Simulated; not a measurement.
# La2Br4, PBE: a self-consistent calculation at fixed positions

Program: an electronic-structure code (development build), plane waves with its own PAW datasets. The cell is strained, with displaced atoms. It was generated, and needn't be a real material.

## Input

Lengths are in Å, energies in eV and positions fractional. Keys for the starting density, mixing and convergence are left out.

```yaml
crystal:
  lattice:
    - [1.809621, 3.397912, 0.070603]
    - [-2.006674, 3.511681, 0.090972]
    - [-0.069076, 0.316353, 13.910316]
  atoms:
    - { symbol: La, position: [0.934651, 0.054398, 0.231253] }
    - { symbol: La, position: [0.88673, 0.064074, 0.747462] }
    - { symbol: Br, position: [0.385349, 0.286583, 0.387022] }
    - { symbol: Br, position: [0.692242, 0.633792, 0.876384] }
    - { symbol: Br, position: [0.276442, 0.38001, 0.127429] }
    - { symbol: Br, position: [0.597569, 0.777426, 0.638103] }
kpoints:
  mp_grid: { grid: [6, 5, 2], shift: [0.5, 0.5, 0.0] }
magnetization:
  spin_polarized: false
scf:
  occupations: { method: fermi_dirac }
  lower_state_search: "off"
hamiltonian:
  pseudopotentials: { kind: paw }
  xc: pbe
basis:
  ecutwfc: 420
```

## Result

- Free energy: -23640.4349 eV per cell, -3940.0725 eV per atom (its zero depends on the PAW datasets)
- Energy extrapolated to zero smearing: -23640.3417 eV per cell
- Valence electrons: 50
- k-points at the start of the run: 30
- Spin: not polarised

Electrons near each atom are the smooth valence density's integral over a sphere (radii in Å: La 1.40, Br 1.40). The spheres may overlap, only waves up to 11 Å⁻¹ are summed, and the values aren't ionic charges.

| Atom | Electrons |
|---|---|
| La 1 | 8.46 |
| La 2 | 8.50 |
| Br 3 | 6.11 |
| Br 4 | 6.22 |
| Br 5 | 6.38 |
| Br 6 | 6.34 |

Long-wave Fourier components of the smooth valence density, as its integral over the cell times exp(-iG·r), in electrons:

| h k l | d, Å | Re | Im |
|---|---|---|---|
| 0 0 1 | 13.899 | 1.05 | 0.69 |
| 0 0 2 | 6.949 | -17.6 | -2.21 |
| 0 0 3 | 4.633 | -2.26 | -1.89 |
| 0 0 4 | 3.475 | -4.39 | 5.39 |
| 1 1 0 | 3.448 | 1.83 | 2.29 |
| 0 1 0 | 3.421 | 3.99 | -3.30 |
| 1 1 1 | 3.382 | 7.84 | -1.68 |
| 0 1 1 | 3.345 | -10.7 | 1.44 |
| 1 1 -1 | 3.311 | -5.97 | -0.19 |
| 0 1 -1 | 3.299 | 5.20 | -0.67 |
| 1 0 0 | 3.257 | 0.73 | 4.42 |
| 1 0 1 | 3.181 | -5.47 | -0.93 |
| 1 0 -1 | 3.161 | 10.8 | 1.95 |
| 1 1 2 | 3.146 | -7.58 | -1.12 |

This state isn't known to be the ground state.
